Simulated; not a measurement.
# SeCs2Br6, r2SCAN: a self-consistent calculation at fixed positions

Program: an electronic-structure code (development build), plane waves with its own PAW datasets. The cell is a known structure type with other elements put in, then strained and with its atoms displaced. It was generated, and needn't be a real material.

## Input

Lengths are in Å, energies in eV and positions fractional. Keys for the starting density, mixing and convergence are left out.

```yaml
crystal:
  lattice:
    - [-0.153284, 5.186819, 5.314622]
    - [5.385824, -0.145453, 5.306791]
    - [5.22277, 5.015934, 0.017601]
  atoms:
    - { symbol: Se, position: [0.992621, 0.967408, 0.038801] }
    - { symbol: Cs, position: [0.24769, 0.27094, 0.235684] }
    - { symbol: Cs, position: [0.755107, 0.762725, 0.717361] }
    - { symbol: Br, position: [0.79704, 0.2138, 0.229671] }
    - { symbol: Br, position: [0.256453, 0.756556, 0.209847] }
    - { symbol: Br, position: [0.242664, 0.76532, 0.765224] }
    - { symbol: Br, position: [0.769022, 0.238497, 0.742574] }
    - { symbol: Br, position: [0.225509, 0.233738, 0.775141] }
    - { symbol: Br, position: [0.749928, 0.747428, 0.254077] }
kpoints:
  mp_grid: { grid: [3, 3, 3], shift: [0.0, 0.0, 0.5] }
magnetization:
  spin_polarized: false
scf:
  occupations: { method: fermi_dirac }
  lower_state_search: "off"
hamiltonian:
  pseudopotentials: { kind: paw }
  xc: r2scan
basis:
  ecutwfc: 500
```

## Result

- Free energy: -33615.8595 eV per cell, -3735.0955 eV per atom (its zero depends on the PAW datasets)
- Energy extrapolated to zero smearing: -33615.8595 eV per cell
- Valence electrons: 76
- k-points at the start of the run: 14
- Spin: not polarised

Electrons near each atom are the smooth valence density's integral over a sphere (radii in Å: Se 1.40, Cs 1.40, Br 1.40). The spheres may overlap, only waves up to 11 Å⁻¹ are summed, and the values aren't ionic charges.

| Atom | Electrons |
|---|---|
| Se 1 | 15.03 |
| Cs 2 | 6.69 |
| Cs 3 | 6.69 |
| Br 4 | 6.15 |
| Br 5 | 6.18 |
| Br 6 | 6.11 |
| Br 7 | 6.08 |
| Br 8 | 6.08 |
| Br 9 | 6.10 |

Long-wave Fourier components of the smooth valence density, as its integral over the cell times exp(-iG·r), in electrons:

| h k l | d, Å | Re | Im |
|---|---|---|---|
| 1 0 0 | 6.228 | 17.8 | 0.40 |
| 0 1 0 | 6.215 | 16.5 | 2.90 |
| 1 1 1 | 5.990 | 17.6 | 0.34 |
| 0 0 1 | 5.963 | 16.0 | -3.02 |
| 0 1 1 | 5.374 | 12.4 | -0.49 |
| 1 1 0 | 5.302 | 11.9 | 2.06 |
| 1 0 1 | 5.167 | 11.9 | -6.31 |
| 1 -1 0 | 3.841 | 13.1 | 1.34 |
| 1 2 1 | 3.778 | 12.5 | 1.69 |
| 1 0 -1 | 3.770 | 12.3 | 0.05 |
| 2 1 1 | 3.710 | 12.4 | -1.43 |
| 0 1 -1 | 3.691 | 11.2 | 3.31 |
| 1 1 2 | 3.618 | 12.2 | -3.19 |
| 0 2 1 | 3.280 | 9.25 | 1.35 |

This state isn't known to be the ground state.
